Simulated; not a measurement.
# MnO2Ag2, HSE06: a self-consistent calculation at fixed positions

Program: an electronic-structure code (development build), plane waves with its own PAW datasets. The cell is a known structure type with other elements put in, at an estimated volume. It was generated, and needn't be a real material.

## Input

Lengths are in Å, energies in eV and positions fractional. Keys for the starting density, mixing and convergence are left out.

```yaml
crystal:
  lattice:
    - [0.0, 3.032593, 0.0]
    - [4.592422, 0.0, 0.0]
    - [2.296211, 1.516296, -4.989245]
  atoms:
    - { symbol: Mn, position: [0.0, 0.0, 0.0], spin: 4.5 }
    - { symbol: O, position: [0.3627, 0.8627, 0.2746] }
    - { symbol: O, position: [0.6373, 0.1373, 0.7254] }
    - { symbol: Ag, position: [0.35758, 0.35758, 0.28484] }
    - { symbol: Ag, position: [0.64242, 0.64242, 0.71516] }
kpoints:
  mp_grid: { grid: [4, 3, 2], shift: [0, 0, 0] }
magnetization:
  spin_polarized: true
scf:
  occupations: { method: fermi_dirac }
hamiltonian:
  pseudopotentials: { kind: paw }
  xc: hse06
basis:
  ecutwfc: 420
```

## Result

The hybrid ran on the mesh above. Its free energy and density were then corrected to a 6×4×4 mesh, by adding the change that a PBE run showed between the two meshes.

- Free energy: -20218.3447 eV per cell, -4043.6689 eV per atom (its zero depends on the PAW datasets)
- Valence electrons: 65
- Spin: collinear
- Total spin moment of the cell: about 4.6 μB

Electrons near each atom are the smooth valence density's integral over a sphere (radii in Å: Mn 1.40, O 0.95, Ag 1.40). The spheres may overlap, only waves up to 11 Å⁻¹ are summed, and the values aren't ionic charges. The spin moments are the program's own, from other spheres that don't overlap.

| Atom | Electrons | Spin moment, μB |
|---|---|---|
| Mn 1 | 14.42 | 3.85 |
| O 2 | 5.64 | 0.01 |
| O 3 | 5.64 | 0.01 |
| Ag 4 | 17.99 | 0.03 |
| Ag 5 | 17.99 | 0.03 |

Long-wave Fourier components of the smooth valence density, as its integral over the cell times exp(-iG·r), in electrons:

| h k l | d, Å | Re | Im |
|---|---|---|---|
| 0 0 1 | 4.989 | 4.06 | 0.00 |
| 0 1 0 | 4.172 | -0.19 | 0.00 |
| 0 1 1 | 4.172 | -0.19 | 0.00 |
| 1 0 0 | 2.902 | -11.1 | 0.00 |
| 1 0 1 | 2.902 | -11.1 | 0.00 |
| 0 1 2 | 2.694 | 23.4 | 0.00 |
| 0 1 -1 | 2.694 | 23.4 | 0.00 |
| 1 1 1 | 2.531 | 23.4 | 0.00 |
| 1 -1 0 | 2.531 | 23.4 | 0.00 |
| 0 0 2 | 2.495 | -18.0 | 0.00 |
| 0 2 1 | 2.296 | 36.0 | 0.00 |
| 1 1 0 | 2.257 | 5.28 | 0.00 |
| 1 1 2 | 2.257 | 5.28 | 0.00 |
| 1 -1 1 | 2.257 | 5.28 | 0.00 |

This state isn't known to be the ground state.
